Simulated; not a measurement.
# YbF4, r2SCAN: a self-consistent calculation at fixed positions

Program: an electronic-structure code (development build), plane waves with its own PAW datasets. The system is an isolated atom, molecule or cluster in a periodic box.

## Input

Lengths are in Å, energies in eV and positions fractional. Keys for the starting density, mixing and convergence are left out.

```yaml
crystal:
  lattice:
    - [12.762132, 0.0, 0.0]
    - [0.0, 12.762132, 0.0]
    - [0.0, 0.0, 12.762132]
  atoms:
    - { symbol: Yb, position: [0.5, 0.5, 0.5], spin: 1 }
    - { symbol: F, position: [0.603596926, 0.603596926, 0.603596926] }
    - { symbol: F, position: [0.603596926, 0.396403074, 0.396403074] }
    - { symbol: F, position: [0.396403074, 0.603596926, 0.396403074] }
    - { symbol: F, position: [0.396403074, 0.396403074, 0.603596926] }
kpoints:
  mp_grid: { grid: [1, 1, 1], shift: [0.0, 0.0, 0.0] }
magnetization:
  spin_polarized: true
scf:
  occupations: { method: fermi_dirac }
hamiltonian:
  pseudopotentials: { kind: paw }
  xc: r2scan
basis:
  ecutwfc: 500
```

## Result

- Free energy: -17044.2352 eV per cell, -3408.8470 eV per atom (its zero depends on the PAW datasets)
- Energy extrapolated to zero smearing: -17044.1197 eV per cell
- Valence electrons: 52
- k-points at the start of the run: 1 (the crystal's symmetry wasn't imposed)
- Spin: collinear
- Total spin moment of the cell: about 1.5 μB

Electrons near each atom are the smooth valence density's integral over a sphere (radii in Å: Yb 1.40, F 0.96). The spheres may overlap, only waves up to 11 Å⁻¹ are summed, and the values aren't ionic charges. The spin moments are the program's own, from other spheres that don't overlap.

| Atom | Electrons | Spin moment, μB |
|---|---|---|
| Yb 1 | 21.61 | 0.89 |
| F 2 | 6.57 | 0.28 |
| F 3 | 6.57 | 0.28 |
| F 4 | 6.57 | 0.26 |
| F 5 | 6.57 | -0.17 |

Long-wave Fourier components of the smooth valence density, as its integral over the cell times exp(-iG·r), in electrons:

| h k l | d, Å | Re | Im |
|---|---|---|---|
| 0 0 1 | 12.762 | -45.1 | 0.00 |
| 0 1 0 | 12.762 | -45.1 | 0.00 |
| 1 0 0 | 12.762 | -45.1 | -0.01 |
| 0 1 1 | 9.024 | 39.6 | 0.00 |
| 0 1 -1 | 9.024 | 39.6 | 0.01 |
| 1 0 1 | 9.024 | 39.6 | 0.00 |
| 1 0 -1 | 9.024 | 39.6 | 0.01 |
| 1 1 0 | 9.024 | 39.6 | 0.01 |
| 1 -1 0 | 9.024 | 39.6 | 0.00 |
| 1 1 1 | 7.368 | -35.3 | -6.24 |
| 1 1 -1 | 7.368 | -35.3 | 6.21 |
| 1 -1 1 | 7.368 | -35.3 | 6.23 |
| 1 -1 -1 | 7.368 | -35.3 | -6.23 |
| 0 0 2 | 6.381 | 28.1 | 0.00 |

This state isn't known to be the ground state.
